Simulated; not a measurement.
# MnGa8N9, PBE: a self-consistent calculation at fixed positions

Program: an electronic-structure code (development build), plane waves with its own PAW datasets. The cell is a slab in vacuum. It was generated, and needn't be a real material.

## Input

Lengths are in Å, energies in eV and positions fractional. Keys for the starting density, mixing and convergence are left out.

```yaml
crystal:
  lattice:
    - [9.86920719, 0.0, 0.0]
    - [-4.9346036, 8.54698414, 0.0]
    - [0.0, 0.0, 12.0]
  atoms:
    - { symbol: Mn, position: [0.0, 0.0, 0.5], spin: 3.0 }
    - { symbol: Ga, position: [0.0, 0.333333333, 0.5] }
    - { symbol: Ga, position: [0.0, 0.666666667, 0.5] }
    - { symbol: Ga, position: [0.333333333, 0.0, 0.5] }
    - { symbol: Ga, position: [0.333333333, 0.333333333, 0.5] }
    - { symbol: Ga, position: [0.333333333, 0.666666667, 0.5] }
    - { symbol: Ga, position: [0.666666667, 0.0, 0.5] }
    - { symbol: Ga, position: [0.666666667, 0.333333333, 0.5] }
    - { symbol: Ga, position: [0.666666667, 0.666666667, 0.5] }
    - { symbol: "N", position: [0.110518569, 0.221037138, 0.5] }
    - { symbol: "N", position: [0.111111111, 0.555555556, 0.5] }
    - { symbol: "N", position: [0.110518569, 0.889481431, 0.5] }
    - { symbol: "N", position: [0.444444444, 0.222222222, 0.5] }
    - { symbol: "N", position: [0.444444444, 0.555555556, 0.5] }
    - { symbol: "N", position: [0.444444444, 0.888888889, 0.5] }
    - { symbol: "N", position: [0.777777778, 0.222222222, 0.5] }
    - { symbol: "N", position: [0.777777778, 0.555555556, 0.5] }
    - { symbol: "N", position: [0.778962862, 0.889481431, 0.5] }
kpoints:
  mp_grid: { grid: [2, 2, 1], shift: [0.0, 0.0, 0.0] }
magnetization:
  spin_polarized: true
scf:
  occupations: { method: fermi_dirac, width: 0.0825 }
hamiltonian:
  pseudopotentials: { kind: paw }
  xc: pbe
basis:
  ecutwfc: 420
total_charge: 1
```

## Result

- Free energy: -37616.5825 eV per cell, -2089.8101 eV per atom (its zero depends on the PAW datasets)
- Energy extrapolated to zero smearing: -37616.5221 eV per cell
- Valence electrons: 163
- k-points at the start of the run: 2
- Spin: collinear
- Total spin moment of the cell: about 3.0 μB

Electrons near each atom are the smooth valence density's integral over a sphere (radii in Å: Mn 1.40, Ga 1.40, N 1.02). The spheres may overlap, only waves up to 11 Å⁻¹ are summed, and the values aren't ionic charges. The spin moments are the program's own, from other spheres that don't overlap.

| Atom | Electrons | Spin moment, μB |
|---|---|---|
| Mn 1 | 14.81 | 2.54 |
| Ga 2 | 12.60 | 0.00 |
| Ga 3 | 12.60 | 0.00 |
| Ga 4 | 12.60 | 0.00 |
| Ga 5 | 12.60 | 0.00 |
| Ga 6 | 12.63 | 0.00 |
| Ga 7 | 12.60 | 0.00 |
| Ga 8 | 12.61 | 0.00 |
| Ga 9 | 12.60 | 0.00 |
| N 10 | 4.88 | -0.04 |
| N 11 | 4.89 | -0.03 |
| N 12 | 4.88 | -0.04 |
| N 13 | 4.90 | -0.02 |
| N 14 | 4.89 | -0.03 |
| N 15 | 4.89 | -0.03 |
| N 16 | 4.90 | -0.02 |
| N 17 | 4.90 | -0.02 |
| N 18 | 4.88 | -0.04 |

Long-wave Fourier components of the smooth valence density, as its integral over the cell times exp(-iG·r), in electrons:

| h k l | d, Å | Re | Im |
|---|---|---|---|
| 0 0 1 | 12.000 | -159 | 0.00 |
| 0 1 0 | 8.547 | 1.88 | -0.06 |
| 1 0 0 | 8.547 | 1.88 | 0.06 |
| 1 -1 0 | 8.547 | 1.88 | -0.06 |
| 0 1 1 | 6.962 | -1.83 | 0.05 |
| 0 1 -1 | 6.962 | -1.83 | 0.05 |
| 1 0 1 | 6.962 | -1.83 | -0.05 |
| 1 0 -1 | 6.962 | -1.83 | -0.05 |
| 1 -1 1 | 6.962 | -1.83 | 0.05 |
| 1 -1 -1 | 6.962 | -1.83 | 0.05 |
| 0 0 2 | 6.000 | 147 | 0.00 |
| 1 -2 0 | 4.935 | 1.84 | 0.00 |
| 1 1 0 | 4.935 | 1.84 | 0.00 |
| 2 -1 0 | 4.935 | 1.84 | 0.00 |

This state isn't known to be the ground state.
